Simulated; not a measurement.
# PdCrS2, PBE: a self-consistent calculation at fixed positions

Program: an electronic-structure code (development build), plane waves with its own PAW datasets. The cell is a known structure type with other elements put in, then strained and with its atoms displaced. It was generated, and needn't be a real material.

## Input

Lengths are in Å, energies in eV and positions fractional. Keys for the starting density, mixing and convergence are left out.

```yaml
crystal:
  lattice:
    - [1.761237, 3.004095, -0.017102]
    - [-1.633275, 2.930216, 0.011803]
    - [-1.730829, 0.946299, 6.597406]
  atoms:
    - { symbol: Pd, position: [0.173697, 0.73721, 0.430375] }
    - { symbol: Cr, position: [0.082861, 0.008203, 0.002961] }
    - { symbol: S, position: [0.338702, 0.469869, 0.811736] }
    - { symbol: S, position: [0.721808, 0.576169, 0.156513] }
kpoints:
  mp_grid: { grid: [6, 6, 3], shift: [0.0, 0.0, 0.0] }
magnetization:
  spin_polarized: false
scf:
  occupations: { method: fermi_dirac }
  lower_state_search: "off"
hamiltonian:
  pseudopotentials: { kind: paw }
  xc: pbe
basis:
  ecutwfc: 420
```

## Result

- Free energy: -12155.2790 eV per cell, -3038.8198 eV per atom (its zero depends on the PAW datasets)
- Energy extrapolated to zero smearing: -12155.2131 eV per cell
- Valence electrons: 44
- k-points at the start of the run: 56
- Spin: not polarised

Electrons near each atom are the smooth valence density's integral over a sphere (radii in Å: Pd 1.40, Cr 1.40, S 1.32). The spheres may overlap, only waves up to 11 Å⁻¹ are summed, and the values aren't ionic charges.

| Atom | Electrons |
|---|---|
| Pd 1 | 17.08 |
| Cr 2 | 14.23 |
| S 3 | 5.46 |
| S 4 | 5.76 |

Long-wave Fourier components of the smooth valence density, as its integral over the cell times exp(-iG·r), in electrons:

| h k l | d, Å | Re | Im |
|---|---|---|---|
| 0 0 1 | 6.583 | 2.59 | -6.63 |
| 0 0 2 | 3.292 | 14.7 | 8.53 |
| 1 0 0 | 2.960 | 11.5 | -14.5 |
| 1 1 0 | 2.933 | 17.6 | 0.96 |
| 1 0 -1 | 2.884 | 2.93 | 8.17 |
| 0 1 1 | 2.866 | 13.9 | -10.4 |
| 1 1 1 | 2.839 | -2.46 | -13.5 |
| 0 1 0 | 2.764 | 3.86 | 11.0 |
| 1 0 1 | 2.547 | 1.44 | 1.62 |
| 1 1 -1 | 2.543 | 0.13 | -7.01 |
| 0 1 2 | 2.510 | 2.93 | 5.15 |
| 1 0 -2 | 2.407 | 1.59 | -11.7 |
| 1 1 2 | 2.370 | 5.01 | 5.01 |
| 0 1 -1 | 2.318 | 2.38 | -8.19 |

This state isn't known to be the ground state.
